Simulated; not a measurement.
# Pb17Li17, r2SCAN: a self-consistent calculation at fixed positions

Program: an electronic-structure code (development build), plane waves with its own PAW datasets. The cell is a slab in vacuum. It was generated, and needn't be a real material.

## Input

Lengths are in Å, energies in eV and positions fractional. Keys for the starting density, mixing and convergence are left out.

```yaml
crystal:
  lattice:
    - [3.404901, 0.0, 0.0]
    - [0.094459, -3.439639, 0.0]
    - [0.0, 0.0, 67.308484]
  atoms:
    - { symbol: Pb, position: [0.017321, 0.945981, 0.037299] }
    - { symbol: Pb, position: [0.06074, 0.913591, 0.090535] }
    - { symbol: Pb, position: [0.0926, 0.814496, 0.141519] }
    - { symbol: Pb, position: [0.112984, 0.74956, 0.192453] }
    - { symbol: Pb, position: [0.182184, 0.688871, 0.245927] }
    - { symbol: Pb, position: [0.21544, 0.613788, 0.294694] }
    - { symbol: Pb, position: [0.229563, 0.57149, 0.346176] }
    - { symbol: Pb, position: [0.26071, 0.449903, 0.398724] }
    - { symbol: Pb, position: [0.266048, 0.429309, 0.448934] }
    - { symbol: Pb, position: [0.347713, 0.375681, 0.500797] }
    - { symbol: Pb, position: [0.391065, 0.312815, 0.552401] }
    - { symbol: Pb, position: [0.414734, 0.234894, 0.602323] }
    - { symbol: Pb, position: [0.405748, 0.163294, 0.653095] }
    - { symbol: Pb, position: [0.439591, 0.104632, 0.707348] }
    - { symbol: Pb, position: [0.496838, 0.038484, 0.756677] }
    - { symbol: Pb, position: [0.544251, 0.99434, 0.808239] }
    - { symbol: Pb, position: [0.558338, 0.886438, 0.859545] }
    - { symbol: Li, position: [0.530923, 0.480523, 0.013724] }
    - { symbol: Li, position: [0.558435, 0.403159, 0.063819] }
    - { symbol: Li, position: [0.584637, 0.325627, 0.114541] }
    - { symbol: Li, position: [0.596269, 0.275542, 0.164993] }
    - { symbol: Li, position: [0.610312, 0.202498, 0.218959] }
    - { symbol: Li, position: [0.687306, 0.164699, 0.269656] }
    - { symbol: Li, position: [0.672483, 0.094163, 0.322896] }
    - { symbol: Li, position: [0.7548, 0.013786, 0.37047] }
    - { symbol: Li, position: [0.777366, 0.956724, 0.425059] }
    - { symbol: Li, position: [0.815992, 0.882805, 0.477345] }
    - { symbol: Li, position: [0.851178, 0.855547, 0.526679] }
    - { symbol: Li, position: [0.835377, 0.734109, 0.578594] }
    - { symbol: Li, position: [0.94271, 0.686652, 0.627903] }
    - { symbol: Li, position: [0.959513, 0.640665, 0.680236] }
    - { symbol: Li, position: [0.967993, 0.589886, 0.731405] }
    - { symbol: Li, position: [0.040657, 0.474809, 0.783432] }
    - { symbol: Li, position: [0.03647, 0.463498, 0.834756] }
kpoints:
  mp_grid: { grid: [5, 5, 1], shift: [0.5, 0.0, 0.0] }
magnetization:
  spin_polarized: false
scf:
  occupations: { method: gaussian, width: 0.23 }
  lower_state_search: "off"
hamiltonian:
  pseudopotentials: { kind: paw }
  xc: r2scan
basis:
  ecutwfc: 500
```

## Result

- Free energy: -206150.4065 eV per cell, -6063.2473 eV per atom (its zero depends on the PAW datasets)
- Energy extrapolated to zero smearing: -206150.2884 eV per cell
- Valence electrons: 289
- k-points at the start of the run: 13
- Spin: not polarised

Electrons near each atom are the smooth valence density's integral over a sphere (radii in Å: Pb 1.40, Li 1.40). The spheres may overlap, only waves up to 11 Å⁻¹ are summed, and the values aren't ionic charges.

| Atom | Electrons |
|---|---|
| Pb 1 | 12.11 |
| Pb 2 | 12.11 |
| Pb 3 | 12.11 |
| Pb 4 | 12.08 |
| Pb 5 | 12.11 |
| Pb 6 | 12.09 |
| Pb 7 | 12.14 |
| Pb 8 | 12.08 |
| Pb 9 | 12.10 |
| Pb 10 | 12.11 |
| Pb 11 | 12.10 |
| Pb 12 | 12.13 |
| Pb 13 | 12.09 |
| Pb 14 | 12.10 |
| Pb 15 | 12.10 |
| Pb 16 | 12.09 |
| Pb 17 | 12.00 |
| Li 18 | 2.55 |
| Li 19 | 2.66 |
| Li 20 | 2.74 |
| Li 21 | 2.73 |
| Li 22 | 2.66 |
| Li 23 | 2.78 |
| Li 24 | 2.73 |
| Li 25 | 2.70 |
| Li 26 | 2.73 |
| Li 27 | 2.71 |
| Li 28 | 2.70 |
| Li 29 | 2.78 |
| Li 30 | 2.73 |
| Li 31 | 2.63 |
| Li 32 | 2.77 |
| Li 33 | 2.71 |
| Li 34 | 2.74 |

Long-wave Fourier components of the smooth valence density, as its integral over the cell times exp(-iG·r), in electrons:

| h k l | d, Å | Re | Im |
|---|---|---|---|
| 0 0 1 | 67.308 | -38.9 | -13.9 |
| 0 0 2 | 33.654 | -29.0 | -24.1 |
| 0 0 3 | 22.436 | -16.7 | -27.9 |
| 0 0 4 | 16.827 | -4.23 | -27.7 |
| 0 0 5 | 13.462 | 3.33 | -18.4 |
| 0 0 6 | 11.218 | 4.55 | -8.97 |
| 0 0 7 | 9.616 | 7.34 | -5.07 |
| 0 0 8 | 8.414 | 1.46 | 0.03 |
| 0 0 9 | 7.479 | -7.66 | -0.22 |
| 0 0 10 | 6.731 | -10.1 | -4.71 |
| 0 0 11 | 6.119 | -6.18 | -5.52 |
| 0 0 12 | 5.609 | -4.54 | -11.2 |
| 0 0 13 | 5.178 | -10.0 | -13.5 |
| 0 0 14 | 4.808 | 1.96 | -7.79 |

This state isn't known to be the ground state.
